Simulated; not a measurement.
# Sm2Ge2Se8K2, r2SCAN: a self-consistent calculation at fixed positions

Program: an electronic-structure code (development build), plane waves with its own PAW datasets. The cell is a known structure type with other elements put in, at an estimated volume. It was generated, and needn't be a real material.

## Input

Lengths are in Å, energies in eV and positions fractional. Keys for the starting density, mixing and convergence are left out.

```yaml
crystal:
  lattice:
    - [6.685284, 0.0, 0.0]
    - [0.0, 6.865046, 0.0]
    - [-2.751711, 0.0, 8.472913]
  atoms:
    - { symbol: Sm, position: [0.22959, 0.13737, 0.55137] }
    - { symbol: Sm, position: [0.77041, 0.63737, 0.44863] }
    - { symbol: Ge, position: [0.2207, 0.6024, 0.32269] }
    - { symbol: Ge, position: [0.7793, 0.1024, 0.67731] }
    - { symbol: Se, position: [0.0145, 0.872, 0.2949] }
    - { symbol: Se, position: [0.9855, 0.372, 0.7051] }
    - { symbol: Se, position: [0.0279, 0.8633, 0.7226] }
    - { symbol: Se, position: [0.9721, 0.3633, 0.2774] }
    - { symbol: Se, position: [0.5793, 0.101, 0.8377] }
    - { symbol: Se, position: [0.4207, 0.601, 0.1623] }
    - { symbol: Se, position: [0.5685, 0.0412, 0.4259] }
    - { symbol: Se, position: [0.4315, 0.5412, 0.5741] }
    - { symbol: K, position: [0.2665, 0.117, 0.0638] }
    - { symbol: K, position: [0.7335, 0.617, 0.9362] }
kpoints:
  mp_grid: { grid: [3, 3, 2], shift: [0.5, 0.5, 0.5] }
magnetization:
  spin_polarized: false
scf:
  occupations: { method: fermi_dirac }
  lower_state_search: standard
hamiltonian:
  pseudopotentials: { kind: paw }
  xc: r2scan
basis:
  ecutwfc: 500
```

## Result

- Free energy: -72039.3516 eV per cell, -5145.6680 eV per atom (its zero depends on the PAW datasets)
- Energy extrapolated to zero smearing: -72039.0875 eV per cell
- Valence electrons: 206
- k-points at the start of the run: 6
- Spin: not polarised

Electrons near each atom are the smooth valence density's integral over a sphere (radii in Å: Sm 1.40, Ge 1.40, Se 1.40, K 1.40). The spheres may overlap, only waves up to 11 Å⁻¹ are summed, and the values aren't ionic charges.

| Atom | Electrons |
|---|---|
| Sm 1 | 13.60 |
| Sm 2 | 13.60 |
| Ge 3 | 13.50 |
| Ge 4 | 13.50 |
| Se 5 | 15.21 |
| Se 6 | 15.21 |
| Se 7 | 15.18 |
| Se 8 | 15.18 |
| Se 9 | 15.19 |
| Se 10 | 15.19 |
| Se 11 | 15.19 |
| Se 12 | 15.19 |
| K 13 | 7.81 |
| K 14 | 7.81 |

Long-wave Fourier components of the smooth valence density, as its integral over the cell times exp(-iG·r), in electrons:

| h k l | d, Å | Re | Im |
|---|---|---|---|
| 0 0 1 | 8.473 | -48.9 | 0.00 |
| 1 0 0 | 6.358 | 12.0 | 0.00 |
| 1 0 -1 | 6.064 | 14.0 | 0.00 |
| 0 1 1 | 5.334 | 24.8 | 24.9 |
| 0 1 -1 | 5.334 | -24.8 | -24.9 |
| 1 1 0 | 4.665 | 2.74 | 9.58 |
| 1 -1 0 | 4.665 | -2.74 | 9.58 |
| 1 1 -1 | 4.545 | 9.89 | -3.55 |
| 1 -1 -1 | 4.545 | -9.89 | -3.55 |
| 1 0 1 | 4.466 | -30.0 | 0.00 |
| 0 0 2 | 4.237 | -29.7 | 0.00 |
| 1 0 -2 | 4.170 | -25.8 | 0.00 |
| 1 1 1 | 3.744 | -4.12 | -8.01 |
| 1 -1 1 | 3.744 | 4.12 | -8.01 |

This state isn't known to be the ground state.
